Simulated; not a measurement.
# InGaTe3, a composed functional: a self-consistent calculation at fixed positions

Program: an electronic-structure code (development build), plane waves with its own PAW datasets. The cell is a known structure type with other elements put in, at an estimated volume. It was generated, and needn't be a real material.

## Input

Lengths are in Å, energies in eV and positions fractional. Keys for the starting density, mixing and convergence are left out.

```yaml
crystal:
  lattice:
    - [3.504469, 6.069918, 0.0]
    - [-3.504469, 6.069918, 0.0]
    - [0.0, 0.0, 7.067669]
  atoms:
    - { symbol: In, position: [0.3333, 0.3334, 0.4999] }
    - { symbol: Ga, position: [0.0, 0.0, 0.3382] }
    - { symbol: Te, position: [0.0, 0.6601, 0.23403] }
    - { symbol: Te, position: [0.3399, 0.0, 0.23403] }
    - { symbol: Te, position: [0.6601, 0.3399, 0.23403] }
kpoints:
  mp_grid: { grid: [3, 3, 3], shift: [0.0, 0.0, 0.5] }
magnetization:
  spin_polarized: false
scf:
  occupations: { method: fermi_dirac, width: 0.0559 }
  lower_state_search: "off"
hamiltonian:
  pseudopotentials: { kind: paw }
  xc:
    exchange: { pbe: { weight: 1.0, kappa: 0.474, mu: 0.2479 } }
    correlation: lyp
basis:
  ecutwfc: 420
```

## Result

- Free energy: -30352.1190 eV per cell, -6070.4238 eV per atom (its zero depends on the PAW datasets)
- Energy extrapolated to zero smearing: -30352.0842 eV per cell
- Valence electrons: 74
- k-points at the start of the run: 14
- Spin: not polarised

Electrons near each atom are the smooth valence density's integral over a sphere (radii in Å: In 1.40, Ga 1.40, Te 1.40). The spheres may overlap, only waves up to 11 Å⁻¹ are summed, and the values aren't ionic charges.

| Atom | Electrons |
|---|---|
| In 1 | 11.35 |
| Ga 2 | 12.17 |
| Te 3 | 14.06 |
| Te 4 | 14.06 |
| Te 5 | 14.06 |

Long-wave Fourier components of the smooth valence density, as its integral over the cell times exp(-iG·r), in electrons:

| h k l | d, Å | Re | Im |
|---|---|---|---|
| 0 0 1 | 7.068 | -13.4 | -52.8 |
| 0 1 0 | 6.070 | 5.05 | -9.52 |
| 1 0 0 | 6.070 | 5.05 | -9.53 |
| 1 1 0 | 6.070 | 5.05 | 9.53 |
| 0 1 1 | 4.605 | -0.73 | 0.22 |
| 0 1 -1 | 4.605 | -0.74 | 16.9 |
| 1 0 1 | 4.605 | -0.74 | 0.22 |
| 1 0 -1 | 4.605 | -0.75 | 16.9 |
| 1 1 1 | 4.605 | -0.75 | -16.9 |
| 1 1 -1 | 4.605 | -0.74 | -0.22 |
| 0 0 2 | 3.534 | -27.2 | 2.64 |
| 1 -1 0 | 3.505 | 2.39 | -27.5 |
| 1 2 0 | 3.505 | 2.39 | -27.5 |
| 2 1 0 | 3.505 | 2.39 | 27.5 |

This state isn't known to be the ground state.
